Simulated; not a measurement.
# Bi2BIO4, r2SCAN: a self-consistent calculation at fixed positions

Program: an electronic-structure code (development build), plane waves with its own PAW datasets. The cell is a known structure type with other elements put in, then strained and with its atoms displaced. It was generated, and needn't be a real material.

## Input

Lengths are in Å, energies in eV and positions fractional. Keys for the starting density, mixing and convergence are left out.

```yaml
crystal:
  lattice:
    - [3.782382, 3.0e-05, 0.000115]
    - [3.0e-05, 3.782673, 0.000256]
    - [0.000279, 0.000622, 9.181597]
  atoms:
    - { symbol: Bi, position: [0.491308, 0.472159, 0.720836] }
    - { symbol: Bi, position: [0.500519, 0.503877, 0.266332] }
    - { symbol: B, position: [0.985092, 0.022924, 0.00355] }
    - { symbol: I, position: [0.004512, 0.014653, 0.490336] }
    - { symbol: O, position: [0.514199, 0.027771, 0.865709] }
    - { symbol: O, position: [0.992322, 0.510523, 0.846868] }
    - { symbol: O, position: [0.510517, 0.976045, 0.15072] }
    - { symbol: O, position: [0.995185, 0.486386, 0.149073] }
kpoints:
  mp_grid: { grid: [5, 5, 2], shift: [0.0, 0.0, 0.0] }
magnetization:
  spin_polarized: false
scf:
  occupations: { method: fermi_dirac }
  lower_state_search: "off"
hamiltonian:
  pseudopotentials: { kind: paw }
  xc: r2scan
basis:
  ecutwfc: 500
```

## Result

- Free energy: -34772.0999 eV per cell, -4346.5125 eV per atom (its zero depends on the PAW datasets)
- Energy extrapolated to zero smearing: -34772.0891 eV per cell
- Valence electrons: 74
- k-points at the start of the run: 26
- Spin: not polarised

Electrons near each atom are the smooth valence density's integral over a sphere (radii in Å: Bi 1.40, B 1.15, I 1.40, O 0.95). The spheres may overlap, only waves up to 11 Å⁻¹ are summed, and the values aren't ionic charges.

| Atom | Electrons |
|---|---|
| Bi 1 | 12.75 |
| Bi 2 | 12.90 |
| B 3 | 1.63 |
| I 4 | 15.22 |
| O 5 | 5.53 |
| O 6 | 5.57 |
| O 7 | 5.63 |
| O 8 | 5.61 |

Long-wave Fourier components of the smooth valence density, as its integral over the cell times exp(-iG·r), in electrons:

| h k l | d, Å | Re | Im |
|---|---|---|---|
| 0 0 1 | 9.182 | -3.04 | -1.47 |
| 0 0 2 | 4.591 | -11.5 | 0.06 |
| 0 1 0 | 3.783 | -5.77 | -2.95 |
| 1 0 0 | 3.782 | -5.68 | 0.47 |
| 0 1 1 | 3.498 | -4.83 | 0.03 |
| 1 0 1 | 3.497 | -7.48 | 1.06 |
| 0 1 -1 | 3.497 | -9.36 | 1.86 |
| 1 0 -1 | 3.497 | -8.19 | 1.38 |
| 0 0 3 | 3.061 | -19.1 | -0.16 |
| 0 1 2 | 2.920 | 26.4 | 2.39 |
| 1 0 2 | 2.919 | 24.0 | 1.96 |
| 0 1 -2 | 2.919 | 25.7 | -2.57 |
| 1 0 -2 | 2.919 | 24.6 | -2.16 |
| 1 1 0 | 2.675 | 7.10 | 0.56 |

This state isn't known to be the ground state.
